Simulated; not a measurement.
# N4Sr4, PBE: a self-consistent calculation at fixed positions

Program: an electronic-structure code (development build), plane waves with its own PAW datasets. The cell matches entry 1534681 of the Crystallography Open Database, at 1.036 times its volume per atom.

## Input

Lengths are in Å, energies in eV and positions fractional. Keys for the starting density, mixing and convergence are left out.

```yaml
crystal:
  lattice:
    - [0.0, 3.855102, 0.0]
    - [6.810384, -1.927551, 0.0]
    - [0.558978, 0.0, -6.780097]
  atoms:
    - { symbol: "N", position: [0.0221, 0.0442, 0.9167] }
    - { symbol: "N", position: [0.9779, 0.9558, 0.0833] }
    - { symbol: Sr, position: [0.3559, 0.7118, 0.908] }
    - { symbol: Sr, position: [0.6441, 0.2882, 0.092] }
    - { symbol: "N", position: [0.2441, 0.4882, 0.2514] }
    - { symbol: "N", position: [0.7559, 0.5118, 0.7486] }
    - { symbol: Sr, position: [0.154, 0.308, 0.6074] }
    - { symbol: Sr, position: [0.846, 0.692, 0.3926] }
kpoints:
  mp_grid: { grid: [5, 3, 3], shift: [0.0, 0.5, 0.5] }
magnetization:
  spin_polarized: false
scf:
  occupations: { method: fermi_dirac }
  lower_state_search: "off"
hamiltonian:
  pseudopotentials: { kind: paw }
  xc: pbe
basis:
  ecutwfc: 420
```

## Result

- Free energy: -15717.0107 eV per cell, -1964.6263 eV per atom (its zero depends on the PAW datasets)
- Energy extrapolated to zero smearing: -15716.9437 eV per cell
- Valence electrons: 60
- k-points at the start of the run: 23
- Spin: not polarised

Electrons near each atom are the smooth valence density's integral over a sphere (radii in Å: N 1.02, Sr 1.40). The spheres may overlap, only waves up to 11 Å⁻¹ are summed, and the values aren't ionic charges.

| Atom | Electrons |
|---|---|
| N 1 | 5.28 |
| N 2 | 5.28 |
| Sr 3 | 8.11 |
| Sr 4 | 8.11 |
| N 5 | 4.66 |
| N 6 | 4.66 |
| Sr 7 | 8.14 |
| Sr 8 | 8.14 |

Long-wave Fourier components of the smooth valence density, as its integral over the cell times exp(-iG·r), in electrons:

| h k l | d, Å | Re | Im |
|---|---|---|---|
| 0 1 0 | 6.787 | -10.8 | 0.00 |
| 0 0 1 | 6.780 | 8.91 | 0.00 |
| 0 1 1 | 5.007 | 9.78 | 0.00 |
| 0 1 -1 | 4.611 | 6.93 | 0.00 |
| 1 0 0 | 3.708 | 7.41 | 0.00 |
| 1 -1 0 | 3.708 | 7.41 | 0.00 |
| 0 2 0 | 3.394 | -3.48 | 0.00 |
| 0 0 2 | 3.390 | 2.06 | 0.00 |
| 1 0 1 | 3.285 | -1.33 | 0.00 |
| 1 -1 -1 | 3.285 | -1.33 | 0.00 |
| 1 0 -1 | 3.223 | -6.27 | 0.00 |
| 1 -1 1 | 3.223 | -6.27 | 0.00 |
| 0 2 1 | 3.140 | 4.70 | 0.00 |
| 0 1 2 | 3.138 | -7.26 | 0.00 |

This state isn't known to be the ground state.
